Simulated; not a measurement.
# K2NiO2SnF4, r2SCAN: a self-consistent calculation at fixed positions

Program: an electronic-structure code (development build), plane waves with its own PAW datasets. The cell is a stack of two films. It was generated, and needn't be a real material.

## Input

Lengths are in Å, energies in eV and positions fractional. Keys for the starting density, mixing and convergence are left out.

```yaml
crystal:
  lattice:
    - [4.06996, 0.018492, -0.007116]
    - [0.018492, 3.929118, 0.051423]
    - [-0.01918, 0.138602, 10.817825]
  atoms:
    - { symbol: K, position: [0.131302, 0.831199, 0.3161] }
    - { symbol: K, position: [0.630594, 0.365331, 0.114165] }
    - { symbol: Ni, position: [0.661435, 0.346128, 0.502512], spin: 2.0 }
    - { symbol: O, position: [0.157867, 0.827596, 0.076291] }
    - { symbol: O, position: [0.632751, 0.336789, 0.348073] }
    - { symbol: Sn, position: [0.269914, 0.796878, 0.699005] }
    - { symbol: F, position: [0.766042, 0.26949, 0.902013] }
    - { symbol: F, position: [0.263686, 0.782535, 0.872988] }
    - { symbol: F, position: [0.77309, 0.790907, 0.698009] }
    - { symbol: F, position: [0.250767, 0.254659, 0.702588] }
kpoints:
  mp_grid: { grid: [5, 5, 2], shift: [0.5, 0.0, 0.5] }
magnetization:
  spin_polarized: true
scf:
  occupations: { method: fermi_dirac }
hamiltonian:
  pseudopotentials: { kind: paw }
  xc: r2scan
basis:
  ecutwfc: 500
```

## Result

- Free energy: -19339.3835 eV per cell, -1933.9383 eV per atom (its zero depends on the PAW datasets)
- Energy extrapolated to zero smearing: -19339.3278 eV per cell
- Valence electrons: 90
- k-points at the start of the run: 25
- Spin: collinear
- Total spin moment of the cell: about -0.1 μB

Electrons near each atom are the smooth valence density's integral over a sphere (radii in Å: K 1.40, Ni 1.38, O 0.95, Sn 1.40, F 0.96). The spheres may overlap, only waves up to 11 Å⁻¹ are summed, and the values aren't ionic charges. The spin moments are the program's own, from other spheres that don't overlap.

| Atom | Electrons | Spin moment, μB |
|---|---|---|
| K 1 | 7.85 | -0.01 |
| K 2 | 7.90 | 0.00 |
| Ni 3 | 17.70 | 1.13 |
| O 4 | 5.27 | -1.20 |
| O 5 | 5.67 | 0.27 |
| Sn 6 | 12.98 | 0.01 |
| F 7 | 6.53 | -0.43 |
| F 8 | 6.75 | -0.03 |
| F 9 | 6.79 | 0.01 |
| F 10 | 6.87 | 0.01 |

Long-wave Fourier components of the smooth valence density, as its integral over the cell times exp(-iG·r), in electrons:

| h k l | d, Å | Re | Im |
|---|---|---|---|
| 0 0 1 | 10.815 | -10.4 | 14.0 |
| 0 0 2 | 5.407 | -3.65 | -2.91 |
| 1 0 0 | 4.070 | -9.10 | 2.58 |
| 0 1 0 | 3.928 | -5.28 | -2.53 |
| 1 0 -1 | 3.814 | -2.00 | -9.72 |
| 1 0 1 | 3.804 | 17.5 | -9.53 |
| 0 1 1 | 3.723 | -1.90 | 14.4 |
| 0 1 -1 | 3.662 | 15.2 | 3.91 |
| 0 0 3 | 3.605 | 4.16 | -10.9 |
| 1 0 -2 | 3.258 | -3.49 | 18.9 |
| 1 0 2 | 3.246 | -11.4 | 22.4 |
| 0 1 2 | 3.218 | -7.05 | -19.7 |
| 0 1 -2 | 3.140 | -15.4 | -19.2 |
| 1 1 0 | 2.840 | 38.0 | -1.75 |

This state isn't known to be the ground state.
